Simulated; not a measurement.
# Cu4SnZn, a composed functional: a self-consistent calculation at fixed positions

Program: an electronic-structure code (development build), plane waves with its own PAW datasets. The cell is a known structure type with other elements put in, then strained and with its atoms displaced. It was generated, and needn't be a real material.

## Input

Lengths are in Å, energies in eV and positions fractional. Keys for the starting density, mixing and convergence are left out.

```yaml
crystal:
  lattice:
    - [0.157154, 3.480354, 3.336804]
    - [3.281559, 7.3e-05, 3.493884]
    - [3.257079, 3.612955, 0.024554]
  atoms:
    - { symbol: Cu, position: [0.623964, 0.645874, 0.61395] }
    - { symbol: Cu, position: [0.123837, 0.619823, 0.614993] }
    - { symbol: Cu, position: [0.620327, 0.625207, 0.151145] }
    - { symbol: Cu, position: [0.642945, 0.103767, 0.630132] }
    - { symbol: Sn, position: [0.995494, 0.005257, 0.004849] }
    - { symbol: Zn, position: [0.247013, 0.264668, 0.238561] }
kpoints:
  mp_grid: { grid: [5, 5, 5], shift: [0.0, 0.0, 0.0] }
magnetization:
  spin_polarized: false
scf:
  occupations: { method: tetrahedron }
  lower_state_search: "off"
hamiltonian:
  pseudopotentials: { kind: paw }
  xc: { exchange: rpbe, correlation: pbe }
basis:
  ecutwfc: 420
```

## Result

- Free energy: -35877.3950 eV per cell, -5979.5658 eV per atom (its zero depends on the PAW datasets)
- Valence electrons: 102
- k-points at the start of the run: 63
- Spin: not polarised

Electrons near each atom are the smooth valence density's integral over a sphere (radii in Å: Cu 1.40, Sn 1.40, Zn 1.40). The spheres may overlap, only waves up to 11 Å⁻¹ are summed, and the values aren't ionic charges.

| Atom | Electrons |
|---|---|
| Cu 1 | 19.04 |
| Cu 2 | 19.14 |
| Cu 3 | 19.09 |
| Cu 4 | 19.05 |
| Sn 5 | 12.36 |
| Zn 6 | 11.32 |

Long-wave Fourier components of the smooth valence density, as its integral over the cell times exp(-iG·r), in electrons:

| h k l | d, Å | Re | Im |
|---|---|---|---|
| 1 1 1 | 3.970 | -12.6 | -13.6 |
| 0 1 0 | 3.959 | -11.1 | 15.7 |
| 0 0 1 | 3.912 | -15.3 | 10.1 |
| 1 0 0 | 3.719 | -11.7 | 14.2 |
| 1 0 1 | 3.542 | 0.10 | -0.82 |
| 1 1 0 | 3.397 | -2.36 | 0.73 |
| 0 1 1 | 3.185 | 1.30 | -0.56 |
| 0 1 -1 | 2.502 | 14.4 | -8.66 |
| 1 1 2 | 2.418 | 14.3 | 5.34 |
| 2 1 1 | 2.405 | 13.8 | -3.70 |
| 1 2 1 | 2.392 | 13.8 | -0.34 |
| 1 -1 0 | 2.322 | 13.6 | 6.70 |
| 1 0 -1 | 2.261 | 13.3 | -3.51 |
| 1 0 2 | 2.143 | 24.9 | 18.9 |

This state isn't known to be the ground state.
